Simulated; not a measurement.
# Mn2Se4Zr4, r2SCAN: a self-consistent calculation at fixed positions

Program: an electronic-structure code (development build), plane waves with its own PAW datasets. The cell is a known structure type with other elements put in, at an estimated volume. It was generated, and needn't be a real material.

## Input

Lengths are in Å, energies in eV and positions fractional. Keys for the starting density, mixing and convergence are left out.

```yaml
crystal:
  lattice:
    - [0.0, 0.0, 5.709379]
    - [6.482417, 0.0, 0.0]
    - [3.241208, 6.117252, -2.854689]
  atoms:
    - { symbol: Mn, position: [0.25, 0.0, 0.0] }
    - { symbol: Mn, position: [0.75, 0.0, 0.0] }
    - { symbol: Se, position: [0.90209, 0.27841, 0.80418] }
    - { symbol: Se, position: [0.09791, 0.72159, 0.19582] }
    - { symbol: Se, position: [0.59791, 0.08259, 0.19582] }
    - { symbol: Se, position: [0.40209, 0.91741, 0.80418] }
    - { symbol: Zr, position: [0.14886, 0.19093, 0.29772] }
    - { symbol: Zr, position: [0.85114, 0.80907, 0.70228] }
    - { symbol: Zr, position: [0.35114, 0.48865, 0.70228] }
    - { symbol: Zr, position: [0.64886, 0.51135, 0.29772] }
kpoints:
  mp_grid: { grid: [4, 3, 3], shift: [0.0, 0.0, 0.0] }
magnetization:
  spin_polarized: false
scf:
  occupations: { method: fermi_dirac, width: 0.0373 }
  lower_state_search: "off"
hamiltonian:
  pseudopotentials: { kind: paw }
  xc: r2scan
basis:
  ecutwfc: 500
```

## Result

- Free energy: -46500.3353 eV per cell, -4650.0335 eV per atom (its zero depends on the PAW datasets)
- Energy extrapolated to zero smearing: -46500.2990 eV per cell
- Valence electrons: 142
- k-points at the start of the run: 14
- Spin: not polarised

Electrons near each atom are the smooth valence density's integral over a sphere (radii in Å: Mn 1.40, Se 1.40, Zr 1.40). The spheres may overlap, only waves up to 11 Å⁻¹ are summed, and the values aren't ionic charges.

| Atom | Electrons |
|---|---|
| Mn 1 | 15.53 |
| Mn 2 | 15.53 |
| Se 3 | 15.39 |
| Se 4 | 15.39 |
| Se 5 | 15.39 |
| Se 6 | 15.39 |
| Zr 7 | 9.73 |
| Zr 8 | 9.73 |
| Zr 9 | 9.73 |
| Zr 10 | 9.73 |

Long-wave Fourier components of the smooth valence density, as its integral over the cell times exp(-iG·r), in electrons:

| h k l | d, Å | Re | Im |
|---|---|---|---|
| 0 0 1 | 6.117 | 34.8 | 0.00 |
| 0 1 0 | 5.728 | 34.4 | 0.00 |
| 0 1 1 | 5.728 | 34.4 | 0.00 |
| 1 1 -1 | 3.509 | -18.6 | 0.00 |
| 1 -1 0 | 3.509 | -18.6 | 0.00 |
| 1 -1 -2 | 3.509 | 18.6 | 0.00 |
| 1 1 1 | 3.509 | 18.6 | 0.00 |
| 0 1 2 | 3.452 | 31.1 | 0.00 |
| 0 1 -1 | 3.452 | 31.1 | 0.00 |
| 0 2 1 | 3.241 | -17.9 | 0.00 |
| 0 0 2 | 3.059 | -32.8 | 0.00 |
| 0 2 0 | 2.864 | 13.9 | 0.00 |
| 0 2 2 | 2.864 | 13.9 | 0.00 |
| 2 0 -1 | 2.855 | 43.1 | 0.00 |

This state isn't known to be the ground state.
